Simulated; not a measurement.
# Ni2O4Ag4, r2SCAN +U: a self-consistent calculation at fixed positions

Program: an electronic-structure code (development build), plane waves with its own PAW datasets. The cell matches entry 1509682 of the Crystallography Open Database, at 1.044 times its volume per atom.

## Input

Lengths are in Å, energies in eV and positions fractional. Keys for the starting density, mixing and convergence are left out.

```yaml
crystal:
  lattice:
    - [5.12133538, 0.0, 0.0]
    - [4.26778624, -1.47838897, -8.14592375]
    - [4.26778624, 1.47838897, -8.14592375]
  atoms:
    - { symbol: Ni, position: [0.0, 0.0, 0.0], spin: 2.0 }
    - { symbol: Ni, position: [0.5, 0.5, 0.5], spin: 2.0 }
    - { symbol: O, position: [0.45275, 0.93665, 0.93665] }
    - { symbol: O, position: [0.95275, 0.43665, 0.43665] }
    - { symbol: O, position: [0.04725, 0.56335, 0.56335] }
    - { symbol: O, position: [0.54725, 0.06335, 0.06335] }
    - { symbol: Ag, position: [0.470535, 0.320565, 0.320565] }
    - { symbol: Ag, position: [0.970535, 0.820565, 0.820565] }
    - { symbol: Ag, position: [0.029465, 0.179435, 0.179435] }
    - { symbol: Ag, position: [0.529465, 0.679435, 0.679435] }
kpoints:
  mp_grid: { grid: [4, 6, 6], shift: [0.5, 0.5, 0.5] }
magnetization:
  spin_polarized: true
scf:
  occupations: { method: fermi_dirac, width: 0.0309 }
hamiltonian:
  pseudopotentials: { kind: paw }
  xc: r2scan
  hubbard:
    projectors: all-electron-ortho-atomic
    sites: [{ species: Ni, l: d, u_eff: 6.11 }]
basis:
  ecutwfc: 500
```

## Result

- Free energy: -44372.8871 eV per cell, -4437.2887 eV per atom (its zero depends on the PAW datasets)
- Energy extrapolated to zero smearing: -44372.8817 eV per cell
- Valence electrons: 136
- k-points at the start of the run: 42
- Spin: collinear
- Total spin moment of the cell: about 2.5 μB

Electrons near each atom are the smooth valence density's integral over a sphere (radii in Å: Ni 1.38, O 0.95, Ag 1.40). The spheres may overlap, only waves up to 11 Å⁻¹ are summed, and the values aren't ionic charges. The spin moments are the program's own, from other spheres that don't overlap.

| Atom | Electrons | Spin moment, μB |
|---|---|---|
| Ni 1 | 18.06 | 1.55 |
| Ni 2 | 18.06 | 1.55 |
| O 3 | 5.65 | -0.21 |
| O 4 | 5.65 | -0.21 |
| O 5 | 5.65 | -0.21 |
| O 6 | 5.65 | -0.21 |
| Ag 7 | 17.98 | -0.01 |
| Ag 8 | 17.98 | -0.01 |
| Ag 9 | 17.98 | -0.01 |
| Ag 10 | 17.98 | -0.01 |

Long-wave Fourier components of the smooth valence density, as the integral over the cell of the density times exp(-iG·r), in electrons:

| h k l | d, Å | Re | Im |
|---|---|---|---|
| 0 1 1 | 8.146 | 5.43 | 0.00 |
| 0 2 2 | 4.073 | 17.9 | 0.00 |
| 0 3 3 | 2.715 | 54.6 | 0.00 |
| 2 2 2 | 2.547 | 23.0 | 0.00 |
| 1 1 0 | 2.547 | 23.9 | 0.00 |
| 1 0 1 | 2.547 | 23.9 | 0.00 |
| 2 1 1 | 2.506 | -10.6 | 0.00 |
| 1 2 1 | 2.506 | -16.4 | 0.00 |
| 1 1 2 | 2.506 | -16.4 | 0.00 |
| 2 3 3 | 2.362 | 36.0 | 0.00 |
| 1 0 -1 | 2.362 | 33.0 | 0.00 |
| 1 -1 0 | 2.362 | 33.0 | 0.00 |
| 2 0 0 | 2.268 | 71.3 | 0.00 |
| 1 2 3 | 2.268 | 67.5 | 0.00 |

This state isn't known to be the ground state.
